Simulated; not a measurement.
# Ce5Si4, PBE: a self-consistent calculation at fixed positions

Program: an electronic-structure code (development build), plane waves with its own PAW datasets. The cell is a known structure type with other elements put in, at an estimated volume. It was generated, and needn't be a real material.

## Input

Lengths are in Å, energies in eV and positions fractional. Keys for the starting density, mixing and convergence are left out.

```yaml
crystal:
  lattice:
    - [0.0, 0.0, 3.747466]
    - [5.352781, -5.352781, 1.873733]
    - [5.352781, 5.352781, -1.873733]
  atoms:
    - { symbol: Ce, position: [0.0, 0.0, 0.0] }
    - { symbol: Si, position: [0.284, 0.7678, 0.3358] }
    - { symbol: Si, position: [0.0518, 0.6642, 0.7678] }
    - { symbol: Si, position: [0.716, 0.2322, 0.6642] }
    - { symbol: Si, position: [0.9482, 0.3358, 0.2322] }
    - { symbol: Ce, position: [0.3682, 0.9368, 0.6732] }
    - { symbol: Ce, position: [0.305, 0.3268, 0.9368] }
    - { symbol: Ce, position: [0.6318, 0.0632, 0.3268] }
    - { symbol: Ce, position: [0.695, 0.6732, 0.0632] }
kpoints:
  mp_grid: { grid: [5, 3, 3], shift: [0.0, 0.5, 0.5] }
magnetization:
  spin_polarized: false
scf:
  occupations: { method: fermi_dirac, width: 0.0815 }
  lower_state_search: "off"
hamiltonian:
  pseudopotentials: { kind: paw }
  xc: pbe
basis:
  ecutwfc: 420
```

## Result

- Free energy: -35419.8007 eV per cell, -3935.5334 eV per atom (its zero depends on the PAW datasets)
- Energy extrapolated to zero smearing: -35419.5714 eV per cell
- Valence electrons: 76
- k-points at the start of the run: 23
- Spin: not polarised

Electrons near each atom are the smooth valence density's integral over a sphere (radii in Å: Ce 1.40, Si 1.40). The spheres may overlap, only waves up to 11 Å⁻¹ are summed, and the values aren't ionic charges.

| Atom | Electrons |
|---|---|
| Ce 1 | 9.73 |
| Si 2 | 3.28 |
| Si 3 | 3.28 |
| Si 4 | 3.28 |
| Si 5 | 3.28 |
| Ce 6 | 9.60 |
| Ce 7 | 9.60 |
| Ce 8 | 9.60 |
| Ce 9 | 9.60 |

Long-wave Fourier components of the smooth valence density, as its integral over the cell times exp(-iG·r), in electrons:

| h k l | d, Å | Re | Im |
|---|---|---|---|
| 0 0 1 | 7.570 | 16.8 | 0.00 |
| 0 1 0 | 7.570 | 16.8 | 0.00 |
| 0 1 1 | 5.353 | -6.67 | 0.00 |
| 0 1 -1 | 5.353 | -6.67 | 0.00 |
| 0 0 2 | 3.785 | 2.67 | 0.00 |
| 0 2 0 | 3.785 | 2.67 | 0.00 |
| 1 0 0 | 3.537 | -3.62 | 0.00 |
| 1 0 -1 | 3.537 | -3.62 | 0.00 |
| 1 1 0 | 3.537 | -3.62 | 0.00 |
| 1 1 -1 | 3.537 | -3.62 | 0.00 |
| 0 1 2 | 3.385 | 4.52 | 0.00 |
| 0 1 -2 | 3.385 | -9.91 | 0.00 |
| 0 2 1 | 3.385 | -9.91 | 0.00 |
| 0 2 -1 | 3.385 | 4.52 | 0.00 |

This state isn't known to be the ground state.
